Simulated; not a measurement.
# Cr2PrRb, PBE: a self-consistent calculation at fixed positions

Program: an electronic-structure code (development build), plane waves with its own PAW datasets. The cell is a known structure type with other elements put in, then strained and with its atoms displaced. It was generated, and needn't be a real material.

## Input

Lengths are in Å, energies in eV and positions fractional. Keys for the starting density, mixing and convergence are left out.

```yaml
crystal:
  lattice:
    - [3.999726, -0.01713, -0.036585]
    - [-2.014698, 3.465791, 0.033104]
    - [-2.071087, 1.191958, 7.52039]
  atoms:
    - { symbol: Cr, position: [0.30965, 0.846867, 0.706323] }
    - { symbol: Cr, position: [0.781531, 0.290033, 0.279713] }
    - { symbol: Pr, position: [0.52349, 0.551404, 0.455297] }
    - { symbol: Rb, position: [0.105546, 0.993646, 0.994556] }
kpoints:
  mp_grid: { grid: [5, 5, 3], shift: [0.5, 0.5, 0.5] }
magnetization:
  spin_polarized: false
scf:
  occupations: { method: fermi_dirac, width: 0.0359 }
  lower_state_search: "off"
hamiltonian:
  pseudopotentials: { kind: paw }
  xc: pbe
basis:
  ecutwfc: 420
```

## Result

- Free energy: -16948.5920 eV per cell, -4237.1480 eV per atom (its zero depends on the PAW datasets)
- Energy extrapolated to zero smearing: -16948.5509 eV per cell
- Valence electrons: 50
- k-points at the start of the run: 38
- Spin: not polarised

Electrons near each atom are the smooth valence density's integral over a sphere (radii in Å: Cr 1.40, Pr 1.40, Rb 1.40). The spheres may overlap, only waves up to 11 Å⁻¹ are summed, and the values aren't ionic charges.

| Atom | Electrons |
|---|---|
| Cr 1 | 12.95 |
| Cr 2 | 13.30 |
| Pr 3 | 10.72 |
| Rb 4 | 7.57 |

Long-wave Fourier components of the smooth valence density, as its integral over the cell times exp(-iG·r), in electrons:

| h k l | d, Å | Re | Im |
|---|---|---|---|
| 0 0 1 | 7.496 | -9.04 | -3.11 |
| 0 0 2 | 3.748 | -7.55 | 2.63 |
| 1 -1 -1 | 3.444 | -0.18 | -2.29 |
| 0 1 0 | 3.413 | 1.82 | 0.70 |
| 1 0 0 | 3.404 | -4.42 | -1.43 |
| 0 1 1 | 3.312 | -7.40 | 7.56 |
| 1 0 -1 | 3.308 | -8.50 | 0.49 |
| 1 -1 0 | 3.301 | -9.79 | -4.71 |
| 1 -1 -2 | 2.982 | 25.3 | -3.91 |
| 0 1 -1 | 2.934 | 23.4 | -10.7 |
| 1 0 1 | 2.925 | 26.2 | -6.02 |
| 1 0 -2 | 2.752 | 7.73 | -2.73 |
| 0 1 2 | 2.752 | 3.69 | -2.43 |
| 1 -1 1 | 2.724 | 4.11 | -3.23 |

This state isn't known to be the ground state.
